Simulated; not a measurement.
# Hf2Zn4, a composed functional: a self-consistent calculation at fixed positions

Program: an electronic-structure code (development build), plane waves with its own PAW datasets. The cell matches entry 7221109 of the Crystallography Open Database, at 0.986 times its volume per atom.

## Input

Lengths are in Å, energies in eV and positions fractional. Keys for the starting density, mixing and convergence are left out.

```yaml
crystal:
  lattice:
    - [0.0, 3.642372, 3.642372]
    - [3.642372, 0.0, 3.642372]
    - [3.642372, 3.642372, 0.0]
  atoms:
    - { symbol: Hf, position: [0.0, 0.0, 0.0] }
    - { symbol: Hf, position: [0.25, 0.25, 0.25] }
    - { symbol: Zn, position: [0.625, 0.625, 0.625] }
    - { symbol: Zn, position: [0.125, 0.625, 0.625] }
    - { symbol: Zn, position: [0.625, 0.625, 0.125] }
    - { symbol: Zn, position: [0.625, 0.125, 0.625] }
kpoints:
  mp_grid: { grid: [4, 4, 4], shift: [0.0, 0.0, 0.0] }
magnetization:
  spin_polarized: false
scf:
  occupations: { method: tetrahedron }
  lower_state_search: "off"
hamiltonian:
  pseudopotentials: { kind: paw }
  xc: { exchange: rpw86, correlation: none }
basis:
  ecutwfc: 420
```

## Result

- Free energy: -44584.6917 eV per cell, -7430.7819 eV per atom (its zero depends on the PAW datasets)
- Valence electrons: 100
- k-points at the start of the run: 8
- Spin: not polarised

Electrons near each atom are the smooth valence density's integral over a sphere (radii in Å: Hf 1.40, Zn 1.40). The spheres may overlap, only waves up to 11 Å⁻¹ are summed, and the values aren't ionic charges.

| Atom | Electrons |
|---|---|
| Hf 1 | 24.01 |
| Hf 2 | 24.01 |
| Zn 3 | 11.63 |
| Zn 4 | 11.63 |
| Zn 5 | 11.63 |
| Zn 6 | 11.63 |

Long-wave Fourier components of the smooth valence density, as its integral over the cell times exp(-iG·r), in electrons:

| h k l | d, Å | Re | Im |
|---|---|---|---|
| 0 0 1 | 4.206 | 6.84 | -6.84 |
| 0 1 0 | 4.206 | 6.84 | -6.84 |
| 1 0 0 | 4.206 | 6.84 | -6.84 |
| 1 1 1 | 4.206 | 6.84 | 6.84 |
| 0 1 -1 | 2.575 | 30.9 | 0.00 |
| 1 0 -1 | 2.575 | 30.9 | 0.00 |
| 1 1 2 | 2.575 | 30.9 | 0.00 |
| 1 2 1 | 2.575 | 30.9 | 0.00 |
| 1 -1 0 | 2.575 | 30.9 | 0.00 |
| 2 1 1 | 2.575 | 30.9 | 0.00 |
| 0 1 2 | 2.196 | 23.1 | 23.1 |
| 0 2 1 | 2.196 | 23.1 | 23.1 |
| 1 0 2 | 2.196 | 23.1 | 23.1 |
| 1 1 -1 | 2.196 | 23.1 | -23.1 |

This state isn't known to be the ground state.
